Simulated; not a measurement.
# ErCH3Cl2, PBE: a self-consistent calculation at fixed positions

Program: an electronic-structure code (development build), plane waves with its own PAW datasets. The system is an isolated atom, molecule or cluster in a periodic box.

## Input

Lengths are in Å, energies in eV and positions fractional. Keys for the starting density, mixing and convergence are left out.

```yaml
crystal:
  lattice:
    - [14.20095, 0.0, 0.0]
    - [0.0, 15.855889, 0.0]
    - [0.0, 0.0, 15.703771]
  atoms:
    - { symbol: Er, position: [0.449575786, 0.514856281, 0.511878375], spin: 3 }
    - { symbol: C, position: [0.552097428, 0.410714103, 0.584737869] }
    - { symbol: H, position: [0.607027149, 0.390013762, 0.542311325] }
    - { symbol: H, position: [0.575685667, 0.433179538, 0.644633885] }
    - { symbol: H, position: [0.508332217, 0.351956802, 0.602743623] }
    - { symbol: Cl, position: [0.392972851, 0.435785044, 0.355366115] }
    - { symbol: Cl, position: [0.565262932, 0.648043198, 0.462850913] }
kpoints:
  mp_grid: { grid: [1, 1, 1], shift: [0.0, 0.0, 0.0] }
magnetization:
  spin_polarized: true
scf:
  occupations: { method: gaussian, width: 0.0188 }
hamiltonian:
  pseudopotentials: { kind: paw }
  xc: pbe
basis:
  ecutwfc: 420
```

## Result

- Free energy: -14547.9581 eV per cell, -2078.2797 eV per atom (its zero depends on the PAW datasets)
- Energy extrapolated to zero smearing: -14547.9581 eV per cell
- Valence electrons: 43
- k-points at the start of the run: 1
- Spin: collinear
- Total spin moment of the cell: about 3.0 μB

Electrons near each atom are the smooth valence density's integral over a sphere (radii in Å: Er 1.40, C 1.06, H 0.66, Cl 1.28). The spheres may overlap, only waves up to 11 Å⁻¹ are summed, and the values aren't ionic charges. The spin moments are the program's own, from other spheres that don't overlap.

| Atom | Electrons | Spin moment, μB |
|---|---|---|
| Er 1 | 19.70 | 2.61 |
| C 2 | 4.32 | 0.03 |
| H 3 | 0.87 | 0.00 |
| H 4 | 0.90 | 0.00 |
| H 5 | 0.79 | 0.00 |
| Cl 6 | 6.10 | 0.06 |
| Cl 7 | 6.12 | 0.03 |

Long-wave Fourier components of the smooth valence density, as its integral over the cell times exp(-iG·r), in electrons:

| h k l | d, Å | Re | Im |
|---|---|---|---|
| 0 1 0 | 15.856 | -37.2 | 0.90 |
| 0 0 1 | 15.704 | -37.9 | -2.21 |
| 1 0 0 | 14.201 | -38.2 | -5.57 |
| 0 1 1 | 11.158 | 33.9 | -0.69 |
| 0 1 -1 | 11.158 | 31.9 | -4.04 |
| 1 1 0 | 10.579 | 31.1 | 5.39 |
| 1 -1 0 | 10.579 | 35.3 | 7.77 |
| 1 0 1 | 10.533 | 30.5 | 5.27 |
| 1 0 -1 | 10.533 | 37.6 | 3.21 |
| 1 1 1 | 8.774 | -26.1 | -1.19 |
| 1 1 -1 | 8.774 | -30.2 | -4.71 |
| 1 -1 1 | 8.774 | -26.7 | -10.8 |
| 1 -1 -1 | 8.774 | -35.7 | -4.61 |
| 0 2 0 | 7.928 | 24.3 | 0.76 |

This state isn't known to be the ground state.
